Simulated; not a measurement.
# Mn4Li8O8, PBE +U: a self-consistent calculation at fixed positions

Program: an electronic-structure code (development build), plane waves with its own PAW datasets. The cell is a known structure type with other elements put in, at an estimated volume. It was generated, and needn't be a real material.

## Input

Lengths are in Å, energies in eV and positions fractional. Keys for the starting density, mixing and convergence are left out.

```yaml
crystal:
  lattice:
    - [2.57194215, 0.0, 0.0]
    - [2.57194115, -9.24804491, 0.0]
    - [0.0, 0.0, -7.55165887]
  atoms:
    - { symbol: Mn, position: [0.1219, 0.3781, 0.0] }
    - { symbol: Mn, position: [0.1219, 0.8781, 0.0] }
    - { symbol: Mn, position: [0.8781, 0.1219, 0.5] }
    - { symbol: Mn, position: [0.8781, 0.6219, 0.5] }
    - { symbol: Li, position: [0.3944, 0.1056, 0.1526] }
    - { symbol: Li, position: [0.3944, 0.6056, 0.1526] }
    - { symbol: Li, position: [0.6056, 0.3944, 0.6526] }
    - { symbol: Li, position: [0.6056, 0.8944, 0.6526] }
    - { symbol: Li, position: [0.1479, 0.3521, 0.3306] }
    - { symbol: Li, position: [0.1479, 0.8521, 0.3306] }
    - { symbol: Li, position: [0.8521, 0.1479, 0.8306] }
    - { symbol: Li, position: [0.8521, 0.6479, 0.8306] }
    - { symbol: O, position: [0.4799, 0.0201, 0.4099] }
    - { symbol: O, position: [0.4799, 0.5201, 0.4099] }
    - { symbol: O, position: [0.5201, 0.4799, 0.9099] }
    - { symbol: O, position: [0.5201, 0.9799, 0.9099] }
    - { symbol: O, position: [0.2795, 0.2205, 0.5922] }
    - { symbol: O, position: [0.2795, 0.7205, 0.5922] }
    - { symbol: O, position: [0.7205, 0.2795, 0.0922] }
    - { symbol: O, position: [0.7205, 0.7795, 0.0922] }
kpoints:
  mp_grid: { grid: [7, 2, 3], shift: [0.0, 0.0, 0.0] }
magnetization:
  spin_polarized: true
scf:
  occupations: { method: fermi_dirac, width: 0.0161 }
hamiltonian:
  pseudopotentials: { kind: paw }
  xc: pbe
  hubbard:
    projectors: all-electron-ortho-atomic
    sites:
      - { species: Mn, l: d, u_eff: 3.9 }
      - { species: O, l: p, u_eff: 4.66 }
basis:
  ecutwfc: 420
```

## Result

- Free energy: -21757.6866 eV per cell, -1087.8843 eV per atom (its zero depends on the PAW datasets)
- Energy extrapolated to zero smearing: -21757.6866 eV per cell
- Valence electrons: 132
- k-points at the start of the run: 16
- Spin: collinear
- Total spin moment of the cell: about 12.0 μB

Electrons near each atom are the smooth valence density's integral over a sphere (radii in Å: Mn 1.40, Li 1.40, O 0.95). The spheres may overlap, only waves up to 11 Å⁻¹ are summed, and the values aren't ionic charges. The spin moments are the program's own, from other spheres that don't overlap.

| Atom | Electrons | Spin moment, μB |
|---|---|---|
| Mn 1 | 17.26 | 2.31 |
| Mn 2 | 17.26 | 2.31 |
| Mn 3 | 17.26 | 2.31 |
| Mn 4 | 17.26 | 2.31 |
| Li 5 | 3.18 | 0.00 |
| Li 6 | 3.18 | 0.00 |
| Li 7 | 3.18 | 0.00 |
| Li 8 | 3.18 | 0.00 |
| Li 9 | 3.08 | 0.00 |
| Li 10 | 3.08 | 0.00 |
| Li 11 | 3.08 | 0.00 |
| Li 12 | 3.08 | 0.00 |
| O 13 | 6.00 | 0.05 |
| O 14 | 6.00 | 0.05 |
| O 15 | 6.00 | 0.05 |
| O 16 | 6.00 | 0.05 |
| O 17 | 6.00 | 0.06 |
| O 18 | 6.00 | 0.06 |
| O 19 | 6.00 | 0.06 |
| O 20 | 6.00 | 0.06 |

Long-wave Fourier components of the smooth valence density, as its integral over the cell times exp(-iG·r), in electrons:

| h k l | d, Å | Re | Im |
|---|---|---|---|
| 0 2 0 | 4.624 | 2.43 | 0.00 |
| 0 2 1 | 3.943 | 1.74 | 49.2 |
| 0 2 -1 | 3.943 | -1.74 | 49.2 |
| 0 0 2 | 3.776 | 55.9 | -1.02 |
| 0 2 2 | 2.925 | 2.74 | 27.5 |
| 0 2 -2 | 2.925 | 2.74 | -27.5 |
| 1 0 0 | 2.478 | 6.49 | 0.00 |
| 1 2 0 | 2.478 | 6.49 | 0.00 |
| 1 0 1 | 2.354 | -0.65 | -10.2 |
| 1 0 -1 | 2.354 | 0.65 | -10.2 |
| 1 2 1 | 2.354 | 0.65 | 10.2 |
| 1 2 -1 | 2.354 | -0.65 | 10.2 |
| 0 4 0 | 2.312 | -21.4 | 0.00 |
| 0 2 3 | 2.211 | -0.43 | 43.3 |

This state isn't known to be the ground state.
